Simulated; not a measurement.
# As2Ge2, PBE: a self-consistent calculation at fixed positions

Program: an electronic-structure code (development build), plane waves with its own PAW datasets. The cell is disordered. It was generated, and needn't be a real material.

## Input

Lengths are in Å, energies in eV and positions fractional. Keys for the starting density, mixing and convergence are left out.

```yaml
crystal:
  lattice:
    - [4.631885, -0.13681, -0.651341]
    - [0.275441, 4.247749, -0.131968]
    - [-0.433821, 0.108708, 4.233498]
  atoms:
    - { symbol: As, position: [0.528966, 0.189864, 0.586968] }
    - { symbol: As, position: [0.088903, 0.26409, 0.965356] }
    - { symbol: Ge, position: [0.477554, 0.747834, 0.069691] }
    - { symbol: Ge, position: [0.040391, 0.822468, 0.449752] }
kpoints:
  mp_grid: { grid: [4, 4, 4], shift: [0.0, 0.0, 0.0] }
magnetization:
  spin_polarized: false
scf:
  occupations: { method: gaussian, width: 0.0574 }
hamiltonian:
  pseudopotentials: { kind: paw }
  xc: pbe
basis:
  ecutwfc: 420
```

## Result

- Free energy: -18300.6061 eV per cell, -4575.1515 eV per atom (its zero depends on the PAW datasets)
- Energy extrapolated to zero smearing: -18300.6032 eV per cell
- Valence electrons: 58
- k-points at the start of the run: 36
- Spin: not polarised

Electrons near each atom are the smooth valence density's integral over a sphere (radii in Å: As 1.40, Ge 1.40). The spheres may overlap, only waves up to 11 Å⁻¹ are summed, and the values aren't ionic charges.

| Atom | Electrons |
|---|---|
| As 1 | 13.86 |
| As 2 | 13.85 |
| Ge 3 | 12.70 |
| Ge 4 | 12.70 |

Long-wave Fourier components of the smooth valence density, as its integral over the cell times exp(-iG·r), in electrons:

| h k l | d, Å | Re | Im |
|---|---|---|---|
| 1 0 0 | 4.540 | -1.92 | -8.79 |
| 0 1 0 | 4.255 | 8.18 | -1.65 |
| 0 0 1 | 4.133 | 0.93 | 0.53 |
| 1 0 -1 | 3.502 | 0.60 | -3.84 |
| 1 1 0 | 3.164 | -0.29 | -0.35 |
| 1 -1 0 | 3.048 | -0.10 | 0.58 |
| 0 1 -1 | 2.969 | -21.7 | -1.76 |
| 0 1 1 | 2.961 | 5.54 | -0.80 |
| 1 1 -1 | 2.747 | -3.49 | -25.3 |
| 1 0 1 | 2.746 | -1.89 | -7.32 |
| 1 -1 -1 | 2.664 | 2.20 | 32.7 |
| 1 1 1 | 2.329 | -11.6 | -30.6 |
| 1 -1 1 | 2.285 | 7.75 | 26.1 |
| 2 0 0 | 2.270 | 25.7 | -11.8 |

This state isn't known to be the ground state.
